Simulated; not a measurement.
# Ca7In4, r2SCAN: a self-consistent calculation at fixed positions

Program: an electronic-structure code (development build), plane waves with its own PAW datasets. The cell is a crystal's, with a point defect. It was generated, and needn't be a real material.

## Input

Lengths are in Å, energies in eV and positions fractional. Keys for the starting density, mixing and convergence are left out.

```yaml
crystal:
  lattice:
    - [7.373368, 0.069791, -0.104314]
    - [0.051528, 5.359753, -0.003399]
    - [-0.143244, -0.006322, 10.175582]
  atoms:
    - { symbol: Ca, position: [0.477167, 0.731048, 0.168683] }
    - { symbol: Ca, position: [0.542454, 0.234449, 0.806806] }
    - { symbol: Ca, position: [0.959915, 0.744993, 0.3274] }
    - { symbol: In, position: [0.240348, 0.231912, 0.392979] }
    - { symbol: In, position: [0.261384, 0.758417, 0.897113] }
    - { symbol: In, position: [0.732956, 0.267634, 0.119816] }
    - { symbol: In, position: [0.769814, 0.75675, 0.607128] }
    - { symbol: Ca, position: [0.155035, 0.233639, 0.059058] }
    - { symbol: Ca, position: [0.349737, 0.742169, 0.572279] }
    - { symbol: Ca, position: [0.642668, 0.24493, 0.449387] }
    - { symbol: Ca, position: [0.81671, 0.786743, 0.938152] }
kpoints:
  mp_grid: { grid: [3, 4, 2], shift: [0.0, 0.0, 0.5] }
magnetization:
  spin_polarized: false
scf:
  occupations: { method: gaussian, width: 0.0627 }
  lower_state_search: "off"
hamiltonian:
  pseudopotentials: { kind: paw }
  xc: r2scan
basis:
  ecutwfc: 500
```

## Result

- Free energy: -35201.7505 eV per cell, -3200.1591 eV per atom (its zero depends on the PAW datasets)
- Energy extrapolated to zero smearing: -35201.7428 eV per cell
- Valence electrons: 122
- k-points at the start of the run: 12
- Spin: not polarised

Electrons near each atom are the smooth valence density's integral over a sphere (radii in Å: Ca 1.40, In 1.40). The spheres may overlap, only waves up to 11 Å⁻¹ are summed, and the values aren't ionic charges.

| Atom | Electrons |
|---|---|
| Ca 1 | 8.35 |
| Ca 2 | 8.31 |
| Ca 3 | 8.32 |
| In 4 | 11.44 |
| In 5 | 11.47 |
| In 6 | 11.49 |
| In 7 | 11.45 |
| Ca 8 | 8.36 |
| Ca 9 | 8.35 |
| Ca 10 | 8.39 |
| Ca 11 | 8.37 |

Long-wave Fourier components of the smooth valence density, as its integral over the cell times exp(-iG·r), in electrons:

| h k l | d, Å | Re | Im |
|---|---|---|---|
| 0 0 1 | 10.172 | 3.09 | -7.29 |
| 1 0 0 | 7.370 | -10.7 | 3.62 |
| 1 0 -1 | 6.050 | 4.16 | 6.46 |
| 1 0 1 | 5.890 | 1.87 | -8.38 |
| 0 1 0 | 5.359 | 3.15 | 7.80 |
| 0 0 2 | 5.086 | 16.3 | 3.04 |
| 0 1 -1 | 4.743 | 17.6 | -3.97 |
| 0 1 1 | 4.740 | -16.3 | 0.95 |
| 1 1 0 | 4.374 | 1.56 | 6.05 |
| 1 -1 0 | 4.296 | 1.03 | -7.42 |
| 1 0 -2 | 4.242 | -14.4 | -9.46 |
| 1 0 2 | 4.132 | 21.7 | 3.99 |
| 1 1 -1 | 4.044 | 18.8 | -7.00 |
| 1 1 1 | 3.993 | 3.54 | -4.87 |

This state isn't known to be the ground state.
